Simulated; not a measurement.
# TlNd3, PBE: a self-consistent calculation at fixed positions

Program: an electronic-structure code (development build), plane waves with its own PAW datasets. The cell matches entry 1538088 of the Crystallography Open Database, at 0.966 times its volume per atom.

## Input

Lengths are in Å, energies in eV and positions fractional. Keys for the starting density, mixing and convergence are left out.

```yaml
crystal:
  lattice:
    - [4.87674613, 0.0, 0.0]
    - [0.0, 4.87674613, 0.0]
    - [0.0, 0.0, 4.87674613]
  atoms:
    - { symbol: Tl, position: [0.0, 0.0, 0.0] }
    - { symbol: Nd, position: [0.0, 0.5, 0.5] }
    - { symbol: Nd, position: [0.5, 0.0, 0.5] }
    - { symbol: Nd, position: [0.5, 0.5, 0.0] }
kpoints:
  mp_grid: { grid: [4, 4, 4], shift: [0.5, 0.5, 0.5] }
magnetization:
  spin_polarized: true
scf:
  occupations: { method: fermi_dirac, width: 0.0698 }
hamiltonian:
  pseudopotentials: { kind: paw }
  xc: pbe
basis:
  ecutwfc: 420
```

## Result

- Free energy: -33437.9371 eV per cell, -8359.4843 eV per atom (its zero depends on the PAW datasets)
- Energy extrapolated to zero smearing: -33437.8733 eV per cell
- Valence electrons: 55
- k-points at the start of the run: 32 (the crystal's symmetry wasn't imposed)
- Spin: collinear
- Total spin moment of the cell: about 11.4 μB

Electrons near each atom are the smooth valence density's integral over a sphere (radii in Å: Tl 1.40, Nd 1.40). The spheres may overlap, only waves up to 11 Å⁻¹ are summed, and the values aren't ionic charges. The spin moments are the program's own, from other spheres that don't overlap.

| Atom | Electrons | Spin moment, μB |
|---|---|---|
| Tl 1 | 11.43 | -0.08 |
| Nd 2 | 11.66 | 3.60 |
| Nd 3 | 11.66 | 3.60 |
| Nd 4 | 11.66 | 3.60 |

Long-wave Fourier components of the smooth valence density, as its integral over the cell times exp(-iG·r), in electrons:

| h k l | d, Å | Re | Im |
|---|---|---|---|
| 0 0 1 | 4.877 | -0.07 | 0.00 |
| 0 1 0 | 4.877 | -0.07 | 0.00 |
| 1 0 0 | 4.877 | -0.07 | 0.00 |
| 0 1 1 | 3.448 | 0.33 | 0.00 |
| 0 1 -1 | 3.448 | 0.33 | 0.00 |
| 1 0 1 | 3.448 | 0.33 | 0.00 |
| 1 0 -1 | 3.448 | 0.33 | 0.00 |
| 1 1 0 | 3.448 | 0.33 | 0.00 |
| 1 -1 0 | 3.448 | 0.33 | 0.00 |
| 1 1 1 | 2.816 | 24.5 | 0.00 |
| 1 1 -1 | 2.816 | 24.5 | 0.00 |
| 1 -1 1 | 2.816 | 24.5 | 0.00 |
| 1 -1 -1 | 2.816 | 24.5 | 0.00 |
| 0 0 2 | 2.438 | 19.8 | 0.00 |

This state isn't known to be the ground state. An open f shell has many self-consistent states, and a run often ends in a higher one.
